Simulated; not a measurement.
# CrHoSb, PBE: a self-consistent calculation at fixed positions

Program: an electronic-structure code (development build), plane waves with its own PAW datasets. The cell is a known structure type with other elements put in, then strained and with its atoms displaced. It was generated, and needn't be a real material.

## Input

Lengths are in Å, energies in eV and positions fractional. Keys for the starting density, mixing and convergence are left out.

```yaml
crystal:
  lattice:
    - [0.049729, 3.237761, 3.19104]
    - [3.478634, 0.010904, 3.229866]
    - [3.464492, 3.262444, 0.025046]
  atoms:
    - { symbol: Cr, position: [0.104733, 0.86899, 0.023263] }
    - { symbol: Ho, position: [0.458953, 0.55381, 0.480803] }
    - { symbol: Sb, position: [0.233454, 0.242786, 0.294175] }
kpoints:
  mp_grid: { grid: [5, 5, 5], shift: [0.0, 0.5, 0.5] }
magnetization:
  spin_polarized: false
scf:
  occupations: { method: fermi_dirac }
  lower_state_search: "off"
hamiltonian:
  pseudopotentials: { kind: paw }
  xc: pbe
basis:
  ecutwfc: 420
```

## Result

- Free energy: -21177.1308 eV per cell, -7059.0436 eV per atom (its zero depends on the PAW datasets)
- Energy extrapolated to zero smearing: -21176.7812 eV per cell
- Valence electrons: 50
- k-points at the start of the run: 63
- Spin: not polarised

Electrons near each atom are the smooth valence density's integral over a sphere (radii in Å: Cr 1.40, Ho 1.40, Sb 1.40). The spheres may overlap, only waves up to 11 Å⁻¹ are summed, and the values aren't ionic charges.

| Atom | Electrons |
|---|---|
| Cr 1 | 13.29 |
| Ho 2 | 19.21 |
| Sb 3 | 13.51 |

Long-wave Fourier components of the smooth valence density, as its integral over the cell times exp(-iG·r), in electrons:

| h k l | d, Å | Re | Im |
|---|---|---|---|
| 1 1 1 | 3.832 | -3.53 | 10.1 |
| 0 1 0 | 3.817 | -7.00 | 2.67 |
| 0 0 1 | 3.795 | -7.79 | -13.6 |
| 1 0 0 | 3.758 | -5.51 | -21.0 |
| 0 1 1 | 3.446 | 12.7 | 5.53 |
| 1 0 1 | 3.244 | 10.7 | -0.18 |
| 1 1 0 | 3.197 | 14.4 | -0.89 |
| 1 1 2 | 2.375 | 25.4 | -1.98 |
| 1 2 1 | 2.367 | 22.9 | 1.98 |
| 1 -1 0 | 2.350 | 16.9 | -1.04 |
| 1 0 -1 | 2.322 | 24.2 | 0.33 |
| 0 1 -1 | 2.283 | 20.3 | 3.55 |
| 2 1 1 | 2.272 | 23.2 | -1.48 |
| 1 2 2 | 2.068 | -6.55 | 0.50 |

This state isn't known to be the ground state.
